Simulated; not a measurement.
# MgSnPF4, r2SCAN: a self-consistent calculation at fixed positions

Program: an electronic-structure code (development build), plane waves with its own PAW datasets. The cell is a crystal's, with a point defect. It was generated, and needn't be a real material.

## Input

Lengths are in Å, energies in eV and positions fractional. Keys for the starting density, mixing and convergence are left out.

```yaml
crystal:
  lattice:
    - [0.121167, 0.000169, 3.627581]
    - [3.984218, -3.043647, 1.937923]
    - [3.965849, 3.165667, -1.689366]
  atoms:
    - { symbol: Mg, position: [0.00903, 0.968235, 0.044977] }
    - { symbol: Sn, position: [0.049777, 0.477024, 0.501646] }
    - { symbol: P, position: [0.005104, 0.7442, 0.786746] }
    - { symbol: F, position: [0.018911, 0.221017, 0.268705] }
    - { symbol: F, position: [0.518446, 0.49694, 0.511374] }
    - { symbol: F, position: [0.778762, 0.742861, 0.269659] }
    - { symbol: F, position: [0.261302, 0.203471, 0.778627] }
kpoints:
  mp_grid: { grid: [6, 4, 4], shift: [0.0, 0.5, 0.0] }
magnetization:
  spin_polarized: false
scf:
  occupations: { method: fermi_dirac }
  lower_state_search: "off"
hamiltonian:
  pseudopotentials: { kind: paw }
  xc: r2scan
basis:
  ecutwfc: 500
```

## Result

- Free energy: -11955.0108 eV per cell, -1707.8587 eV per atom (its zero depends on the PAW datasets)
- Energy extrapolated to zero smearing: -11954.9787 eV per cell
- Valence electrons: 57
- k-points at the start of the run: 48
- Spin: not polarised

Electrons near each atom are the smooth valence density's integral over a sphere (radii in Å: Mg 1.40, Sn 1.40, P 1.39, F 0.96). The spheres may overlap, only waves up to 11 Å⁻¹ are summed, and the values aren't ionic charges.

| Atom | Electrons |
|---|---|
| Mg 1 | 9.74 |
| Sn 2 | 15.82 |
| P 3 | 5.03 |
| F 4 | 6.82 |
| F 5 | 7.04 |
| F 6 | 7.18 |
| F 7 | 6.94 |

Long-wave Fourier components of the smooth valence density, as its integral over the cell times exp(-iG·r), in electrons:

| h k l | d, Å | Re | Im |
|---|---|---|---|
| 0 0 1 | 4.966 | -8.71 | -4.52 |
| 0 1 0 | 4.815 | -6.25 | -2.43 |
| 0 1 1 | 3.967 | 26.4 | 0.84 |
| 1 1 0 | 3.378 | -6.64 | -1.75 |
| 1 0 -1 | 3.217 | -6.29 | 6.96 |
| 1 1 -1 | 3.130 | 14.6 | 2.89 |
| 1 0 0 | 3.126 | 18.0 | -3.16 |
| 0 1 -1 | 3.104 | 16.8 | 3.80 |
| 1 1 1 | 2.546 | 3.82 | -0.94 |
| 1 2 0 | 2.506 | -0.73 | 0.54 |
| 0 0 2 | 2.483 | 2.21 | 0.15 |
| 0 1 2 | 2.462 | -6.42 | 1.77 |
| 1 0 -2 | 2.411 | 0.50 | -0.09 |
| 0 2 0 | 2.407 | 2.95 | -0.32 |

This state isn't known to be the ground state.
